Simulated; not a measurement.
# Ge2BLi4, PBE: a self-consistent calculation at fixed positions

Program: an electronic-structure code (development build), plane waves with its own PAW datasets. The cell is strained, with displaced atoms. It was generated, and needn't be a real material.

## Input

Lengths are in Å, energies in eV and positions fractional. Keys for the starting density, mixing and convergence are left out.

```yaml
crystal:
  lattice:
    - [4.51938, 0.042356, -0.035718]
    - [-2.223008, 3.887822, 0.017107]
    - [-2.296364, 1.280634, 6.199538]
  atoms:
    - { symbol: Ge, position: [0.386876, 0.592691, 0.217277] }
    - { symbol: Ge, position: [0.273502, 0.740243, 0.804285] }
    - { symbol: B, position: [0.101853, 0.881244, 0.351826] }
    - { symbol: Li, position: [0.821522, 0.151777, 0.506762] }
    - { symbol: Li, position: [0.68336, 0.286472, 0.105152] }
    - { symbol: Li, position: [0.001461, 0.999173, 0.979395] }
    - { symbol: Li, position: [0.553578, 0.470785, 0.619993] }
kpoints:
  mp_grid: { grid: [5, 5, 3], shift: [0.0, 0.0, 0.0] }
magnetization:
  spin_polarized: false
scf:
  occupations: { method: fermi_dirac }
  lower_state_search: "off"
hamiltonian:
  pseudopotentials: { kind: paw }
  xc: pbe
basis:
  ecutwfc: 420
```

## Result

- Free energy: -9563.5128 eV per cell, -1366.2161 eV per atom (its zero depends on the PAW datasets)
- Energy extrapolated to zero smearing: -9563.4625 eV per cell
- Valence electrons: 43
- k-points at the start of the run: 38
- Spin: not polarised

Electrons near each atom are the smooth valence density's integral over a sphere (radii in Å: Ge 1.40, B 1.15, Li 1.40). The spheres may overlap, only waves up to 11 Å⁻¹ are summed, and the values aren't ionic charges.

| Atom | Electrons |
|---|---|
| Ge 1 | 12.82 |
| Ge 2 | 12.79 |
| B 3 | 2.19 |
| Li 4 | 2.60 |
| Li 5 | 2.72 |
| Li 6 | 2.81 |
| Li 7 | 2.70 |

Long-wave Fourier components of the smooth valence density, as its integral over the cell times exp(-iG·r), in electrons:

| h k l | d, Å | Re | Im |
|---|---|---|---|
| 0 0 1 | 6.181 | 5.47 | -1.77 |
| 1 0 0 | 3.847 | -8.22 | -14.6 |
| 0 1 0 | 3.825 | -7.64 | 14.1 |
| 1 -1 -1 | 3.808 | -9.26 | 12.6 |
| 1 0 -1 | 3.648 | -4.01 | -10.0 |
| 0 1 1 | 3.601 | -5.05 | 10.7 |
| 1 -1 0 | 3.562 | -5.90 | 10.2 |
| 0 0 2 | 3.091 | -12.9 | 0.32 |
| 1 -1 -2 | 2.996 | 3.68 | -2.04 |
| 0 1 -1 | 2.989 | 3.37 | -1.73 |
| 1 0 1 | 2.984 | 1.92 | -0.30 |
| 1 0 -2 | 2.721 | 3.12 | 9.15 |
| 0 1 2 | 2.690 | 3.16 | -7.75 |
| 1 -1 1 | 2.663 | 3.62 | -7.51 |

This state isn't known to be the ground state.
